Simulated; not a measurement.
# AsPd3, a composed functional: a self-consistent calculation at fixed positions

Program: an electronic-structure code (development build), plane waves with its own PAW datasets. The cell is a known structure type with other elements put in, then strained and with its atoms displaced. It was generated, and needn't be a real material.

## Input

Lengths are in Å, energies in eV and positions fractional. Keys for the starting density, mixing and convergence are left out.

```yaml
crystal:
  lattice:
    - [3.849045, -0.021571, 0.052915]
    - [-0.021571, 3.937682, 0.028802]
    - [0.052915, 0.028802, 3.797043]
  atoms:
    - { symbol: As, position: [0.916211, 0.035084, 0.956338] }
    - { symbol: Pd, position: [0.976375, 0.534394, 0.482019] }
    - { symbol: Pd, position: [0.478889, 0.021114, 0.487068] }
    - { symbol: Pd, position: [0.465077, 0.561825, 0.02023] }
kpoints:
  mp_grid: { grid: [5, 5, 5], shift: [0.0, 0.5, 0.5] }
magnetization:
  spin_polarized: false
scf:
  occupations: { method: fermi_dirac }
  lower_state_search: "off"
hamiltonian:
  pseudopotentials: { kind: paw }
  xc: { exchange: rpbe, correlation: pbe }
basis:
  ecutwfc: 420
```

## Result

- Free energy: -25803.7620 eV per cell, -6450.9405 eV per atom (its zero depends on the PAW datasets)
- Energy extrapolated to zero smearing: -25803.7096 eV per cell
- Valence electrons: 69
- k-points at the start of the run: 63
- Spin: not polarised

Electrons near each atom are the smooth valence density's integral over a sphere (radii in Å: As 1.40, Pd 1.40). The spheres may overlap, only waves up to 11 Å⁻¹ are summed, and the values aren't ionic charges.

| Atom | Electrons |
|---|---|
| As 1 | 14.19 |
| Pd 2 | 17.51 |
| Pd 3 | 17.56 |
| Pd 4 | 17.55 |

Long-wave Fourier components of the smooth valence density, as the integral over the cell of the density times exp(-iG·r), in electrons:

| h k l | d, Å | Re | Im |
|---|---|---|---|
| 0 1 0 | 3.937 | -1.35 | 3.86 |
| 1 0 0 | 3.848 | -3.50 | 3.01 |
| 0 0 1 | 3.796 | -2.64 | -1.27 |
| 1 -1 0 | 2.768 | -4.81 | 5.92 |
| 0 1 1 | 2.753 | -0.07 | 5.31 |
| 1 0 1 | 2.740 | -4.09 | 5.24 |
| 1 1 0 | 2.736 | -1.97 | 1.73 |
| 0 1 -1 | 2.712 | -2.46 | -2.84 |
| 1 0 -1 | 2.665 | -1.00 | -1.12 |
| 1 1 1 | 2.252 | 32.4 | 2.89 |
| 1 -1 1 | 2.246 | 27.8 | 17.7 |
| 1 -1 -1 | 2.226 | 30.2 | 13.1 |
| 1 1 -1 | 2.188 | 32.8 | -2.32 |
| 0 2 0 | 1.969 | 25.0 | -13.0 |

This state isn't known to be the ground state.
